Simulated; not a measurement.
# Zn2Ni4O8, PBE +U: a self-consistent calculation at fixed positions

Program: an electronic-structure code (development build), plane waves with its own PAW datasets. The cell is a known structure type with other elements put in, at an estimated volume. It was generated, and needn't be a real material.

## Input

Lengths are in Å, energies in eV and positions fractional. Keys for the starting density, mixing and convergence are left out.

```yaml
crystal:
  lattice:
    - [0.0, 4.13915475, 4.13915475]
    - [4.13915475, 0.0, 4.13915475]
    - [4.13915475, 4.13915475, 0.0]
  atoms:
    - { symbol: Zn, position: [0.125, 0.125, 0.125] }
    - { symbol: Zn, position: [0.875, 0.875, 0.875] }
    - { symbol: Ni, position: [0.5, 0.5, 0.5] }
    - { symbol: Ni, position: [0.0, 0.5, 0.5] }
    - { symbol: Ni, position: [0.5, 0.5, 0.0] }
    - { symbol: Ni, position: [0.5, 0.0, 0.5] }
    - { symbol: O, position: [0.2669, 0.2669, 0.2669] }
    - { symbol: O, position: [0.3007, 0.7331, 0.7331] }
    - { symbol: O, position: [0.2669, 0.2669, 0.6993] }
    - { symbol: O, position: [0.7331, 0.3007, 0.7331] }
    - { symbol: O, position: [0.6993, 0.2669, 0.2669] }
    - { symbol: O, position: [0.7331, 0.7331, 0.7331] }
    - { symbol: O, position: [0.2669, 0.6993, 0.2669] }
    - { symbol: O, position: [0.7331, 0.7331, 0.3007] }
kpoints:
  mp_grid: { grid: [4, 4, 4], shift: [0.0, 0.0, 0.0] }
magnetization:
  spin_polarized: true
scf:
  occupations: { method: fermi_dirac }
hamiltonian:
  pseudopotentials: { kind: paw }
  xc: pbe
  hubbard: { projectors: atomic, sites: [{ species: Ni, l: d, u_eff: 6.89 }] }
basis:
  ecutwfc: 420
```

## Result

- Free energy: -34519.9065 eV per cell, -2465.7076 eV per atom (its zero depends on the PAW datasets)
- Energy extrapolated to zero smearing: -34519.8172 eV per cell
- Valence electrons: 144
- k-points at the start of the run: 8
- Spin: collinear
- Total spin moment of the cell: about 4.0 μB

Electrons near each atom are the smooth valence density's integral over a sphere (radii in Å: Zn 1.40, Ni 1.38, O 0.95). The spheres may overlap, only waves up to 11 Å⁻¹ are summed, and the values aren't ionic charges. The spin moments are the program's own, from other spheres that don't overlap.

| Atom | Electrons | Spin moment, μB |
|---|---|---|
| Zn 1 | 11.44 | -0.01 |
| Zn 2 | 11.44 | -0.01 |
| Ni 3 | 18.50 | 1.23 |
| Ni 4 | 18.50 | 1.23 |
| Ni 5 | 18.50 | 1.23 |
| Ni 6 | 18.50 | 1.23 |
| O 7 | 5.67 | -0.14 |
| O 8 | 5.67 | -0.14 |
| O 9 | 5.67 | -0.14 |
| O 10 | 5.67 | -0.14 |
| O 11 | 5.67 | -0.14 |
| O 12 | 5.67 | -0.14 |
| O 13 | 5.67 | -0.14 |
| O 14 | 5.67 | -0.14 |

Long-wave Fourier components of the smooth valence density, as its integral over the cell times exp(-iG·r), in electrons:

| h k l | d, Å | Re | Im |
|---|---|---|---|
| 0 0 1 | 4.779 | -24.0 | 0.00 |
| 0 1 0 | 4.779 | -24.0 | 0.00 |
| 1 0 0 | 4.779 | -24.0 | 0.00 |
| 1 1 1 | 4.779 | 24.0 | 0.00 |
| 0 1 -1 | 2.927 | 18.1 | 0.00 |
| 1 0 -1 | 2.927 | 18.1 | 0.00 |
| 1 1 2 | 2.927 | -18.1 | 0.00 |
| 1 2 1 | 2.927 | -18.1 | 0.00 |
| 1 -1 0 | 2.927 | 18.1 | 0.00 |
| 2 1 1 | 2.927 | -18.1 | 0.00 |
| 0 1 2 | 2.496 | -33.4 | 0.00 |
| 0 2 1 | 2.496 | -33.4 | 0.00 |
| 1 0 2 | 2.496 | -33.4 | 0.00 |
| 1 1 -1 | 2.496 | 33.4 | 0.00 |

This state isn't known to be the ground state.
